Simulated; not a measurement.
# SeTm, PBE +U with spin-orbit coupling: a self-consistent calculation at fixed positions

Program: an electronic-structure code (development build), plane waves with its own PAW datasets. The cell is a known structure type with other elements put in, at an estimated volume. It was generated, and needn't be a real material.

## Input

Lengths are in Å, energies in eV and positions fractional. Keys for the starting density, mixing and convergence are left out.

```yaml
crystal:
  lattice:
    - [0.0, 2.925674, 2.925674]
    - [2.925674, 0.0, 2.925674]
    - [2.925674, 2.925674, 0.0]
  atoms:
    - { symbol: Se, position: [0.5, 0.5, 0.5] }
    - { symbol: Tm, position: [0.0, 0.0, 0.0] }
kpoints:
  mp_grid: { grid: [5, 5, 5], shift: [0.0, 0.0, 0.0] }
magnetization:
  noncollinear: true
  spin_orbit: true
scf:
  occupations: { method: fermi_dirac }
hamiltonian:
  pseudopotentials: { kind: paw_fr }
  xc: pbe
  hubbard:
    projectors: all-electron-ortho-atomic
    sites: [{ species: Tm, l: f, u_eff: 7.5 }]
basis:
  ecutwfc: 420
```

## Result

- Free energy: -18397.7600 eV per cell, -9198.8800 eV per atom (its zero depends on the PAW datasets)
- Energy extrapolated to zero smearing: -18397.6939 eV per cell
- Valence electrons: 39
- k-points at the start of the run: 63 (the crystal's symmetry wasn't imposed)
- Spin: spinor wavefunctions, with every site's spin moment under 0.01 μB

Electrons near each atom are the smooth valence density's integral over a sphere (radii in Å: Se 1.40, Tm 1.40). The spheres may overlap, only waves up to 11 Å⁻¹ are summed, and the values aren't ionic charges.

| Atom | Electrons |
|---|---|
| Se 1 | 15.22 |
| Tm 2 | 20.85 |

Eigenvalues of the Hubbard occupation matrices (spin and orbital together):

- Tm 2 4f: 0.27 0.27 1.00 1.00 1.00 1.00 1.00 1.00 1.00 1.00 1.00 1.00 1.00 1.00

Long-wave Fourier components of the smooth valence density, as its integral over the cell times exp(-iG·r), in electrons:

| h k l | d, Å | Re | Im |
|---|---|---|---|
| 0 0 1 | 3.378 | 5.01 | 0.00 |
| 0 1 0 | 3.378 | 5.01 | 0.00 |
| 1 0 0 | 3.378 | 5.01 | 0.00 |
| 1 1 1 | 3.378 | 5.01 | 0.00 |
| 0 1 1 | 2.926 | 26.2 | 0.00 |
| 1 0 1 | 2.926 | 26.2 | 0.00 |
| 1 1 0 | 2.926 | 26.2 | 0.00 |
| 0 1 -1 | 2.069 | 20.0 | 0.00 |
| 1 0 -1 | 2.069 | 20.0 | 0.00 |
| 1 1 2 | 2.069 | 20.0 | 0.00 |
| 1 2 1 | 2.069 | 20.0 | 0.00 |
| 1 -1 0 | 2.069 | 20.0 | 0.00 |
| 2 1 1 | 2.069 | 20.0 | 0.00 |
| 0 1 2 | 1.764 | 3.42 | 0.00 |

A later search on this cell and these settings reached a lower state, so the state above isn't the ground state. An open f shell has many self-consistent states, and a run often ends in a higher one.
